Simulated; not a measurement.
# F6AgMnCs2, a composed functional: a self-consistent calculation at fixed positions

Program: an electronic-structure code (development build), plane waves with its own PAW datasets. The cell is a slab in vacuum. It was generated, and needn't be a real material.

## Input

Lengths are in Å, energies in eV and positions fractional. Keys for the starting density, mixing and convergence are left out.

```yaml
crystal:
  lattice:
    - [6.520721, 0.0, 0.0]
    - [3.440898, 5.413307, 0.0]
    - [0.0, 0.0, 20.90832877]
  atoms:
    - { symbol: F, position: [0.22103, 0.847939, 0.41518563] }
    - { symbol: F, position: [0.477285, 0.388293, 0.53878655] }
    - { symbol: F, position: [0.022238, 0.380914, 0.54032019] }
    - { symbol: F, position: [0.829022, 0.813868, 0.41592686] }
    - { symbol: F, position: [0.821639, 0.26394, 0.40653656] }
    - { symbol: F, position: [0.460782, 0.972847, 0.53945191] }
    - { symbol: Ag, position: [0.650688, 0.586715, 0.46879614] }
    - { symbol: Mn, position: [0.291826, 0.247216, 0.59346344] }
    - { symbol: Cs, position: [0.30234, 0.272636, 0.42210717] }
    - { symbol: Cs, position: [0.983885, 0.931591, 0.53776472] }
kpoints:
  mp_grid: { grid: [3, 4, 1], shift: [0.0, 0.5, 0.0] }
magnetization:
  spin_polarized: false
scf:
  occupations: { method: fermi_dirac }
  lower_state_search: "off"
hamiltonian:
  pseudopotentials: { kind: paw }
  xc: { exchange: rpbe, correlation: pbe }
efield:
  axis: 3
  dipole_correction: true
  amplitude: -0.026
basis:
  ecutwfc: 420
```

## Result

- Free energy: -27722.7543 eV per cell, -2772.2754 eV per atom (its zero depends on the PAW datasets)
- Energy extrapolated to zero smearing: -27722.5087 eV per cell
- Valence electrons: 94
- k-points at the start of the run: 6
- Spin: not polarised

Electrons near each atom are the smooth valence density's integral over a sphere (radii in Å: F 0.96, Ag 1.40, Mn 1.40, Cs 1.40). The spheres may overlap, only waves up to 11 Å⁻¹ are summed, and the values aren't ionic charges.

| Atom | Electrons |
|---|---|
| F 1 | 6.54 |
| F 2 | 6.63 |
| F 3 | 6.69 |
| F 4 | 6.55 |
| F 5 | 6.56 |
| F 6 | 6.68 |
| Ag 7 | 17.70 |
| Mn 8 | 14.50 |
| Cs 9 | 6.72 |
| Cs 10 | 6.70 |

Long-wave Fourier components of the smooth valence density, as its integral over the cell times exp(-iG·r), in electrons:

| h k l | d, Å | Re | Im |
|---|---|---|---|
| 0 0 1 | 20.908 | -85.2 | -3.51 |
| 0 0 2 | 10.454 | 61.7 | 5.57 |
| 0 0 3 | 6.969 | -31.3 | -5.20 |
| 1 1 0 | 5.668 | -10.9 | -9.77 |
| 1 0 0 | 5.503 | -8.00 | -2.61 |
| 1 1 1 | 5.470 | 4.72 | 0.74 |
| 1 1 -1 | 5.470 | 13.9 | 19.4 |
| 0 1 0 | 5.413 | -6.59 | -10.6 |
| 1 0 1 | 5.322 | 18.5 | -2.21 |
| 1 0 -1 | 5.322 | -2.37 | 3.88 |
| 0 1 1 | 5.240 | 16.6 | 8.89 |
| 0 1 -1 | 5.240 | -2.37 | 7.44 |
| 0 0 4 | 5.227 | 2.94 | 2.33 |
| 1 1 2 | 4.982 | 3.23 | 4.68 |

This state isn't known to be the ground state.
